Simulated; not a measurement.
# Ca2B4Rh4, a composed functional: a self-consistent calculation at fixed positions

Program: an electronic-structure code (development build), plane waves with its own PAW datasets. The cell is strained, with displaced atoms. It was generated, and needn't be a real material.

## Input

Lengths are in Å, energies in eV and positions fractional. Keys for the starting density, mixing and convergence are left out.

```yaml
crystal:
  lattice:
    - [0.001154, 4.61831, 2.944564]
    - [-0.008399, -4.621307, 2.949311]
    - [5.335329, 0.006981, -2.953525]
  atoms:
    - { symbol: Ca, position: [0.006053, 0.002187, 0.003377] }
    - { symbol: Ca, position: [0.750975, 0.238372, 0.494572] }
    - { symbol: B, position: [0.317733, 0.675469, 0.001825] }
    - { symbol: B, position: [0.693754, 0.342314, 0.012818] }
    - { symbol: B, position: [0.424177, 0.584043, 0.496353] }
    - { symbol: B, position: [0.072496, 0.922704, 0.501829] }
    - { symbol: Rh, position: [0.36347, 0.378054, 0.747969] }
    - { symbol: Rh, position: [0.629918, 0.635711, 0.253258] }
    - { symbol: Rh, position: [0.377224, 0.881338, 0.764392] }
    - { symbol: Rh, position: [0.120305, 0.625998, 0.247571] }
kpoints:
  mp_grid: { grid: [2, 2, 2], shift: [0, 0, 0] }
magnetization:
  spin_polarized: false
scf:
  occupations: { method: gaussian, width: 0.0158 }
hamiltonian:
  pseudopotentials: { kind: paw }
  xc: { exchange: pbe, correlation: pbe, exx: { coeff: 0.282 } }
basis:
  ecutwfc: 420
```

## Result

The hybrid ran on the mesh above. Its free energy and density were then corrected to a 4×4×4 mesh, by adding the change that a PBE run showed between the two meshes.

- Free energy: -29884.8634 eV per cell, -2988.4863 eV per atom (its zero depends on the PAW datasets)
- Valence electrons: 100
- k-points at the start of the run: 8
- Spin: not polarised

Electrons near each atom are the smooth valence density's integral over a sphere (radii in Å: Ca 1.40, B 1.15, Rh 1.40). The spheres may overlap, only waves up to 11 Å⁻¹ are summed, and the values aren't ionic charges.

| Atom | Electrons |
|---|---|
| Ca 1 | 8.40 |
| Ca 2 | 8.40 |
| B 3 | 3.07 |
| B 4 | 3.02 |
| B 5 | 2.96 |
| B 6 | 3.02 |
| Rh 7 | 16.74 |
| Rh 8 | 16.85 |
| Rh 9 | 16.76 |
| Rh 10 | 16.92 |

Long-wave Fourier components of the smooth valence density, as its integral over the cell times exp(-iG·r), in electrons:

| h k l | d, Å | Re | Im |
|---|---|---|---|
| 0 0 1 | 5.332 | 1.05 | -0.72 |
| 1 -1 0 | 4.620 | -0.22 | 1.35 |
| 0 1 -1 | 4.511 | -14.3 | -12.6 |
| 1 0 -1 | 4.504 | -15.7 | 12.6 |
| 1 0 0 | 4.501 | -12.4 | -14.1 |
| 0 1 0 | 4.500 | -12.7 | 14.6 |
| 1 -1 1 | 3.495 | 5.95 | -0.64 |
| 1 -1 -1 | 3.488 | 7.59 | -0.98 |
| 1 1 -1 | 2.947 | -0.03 | -1.30 |
| 0 1 -2 | 2.896 | 20.1 | -20.5 |
| 1 0 -2 | 2.892 | 17.8 | 20.5 |
| 1 0 1 | 2.889 | 19.8 | -20.0 |
| 0 1 1 | 2.887 | 19.6 | 19.0 |
| 0 0 2 | 2.666 | -23.6 | 1.52 |

This state isn't known to be the ground state.
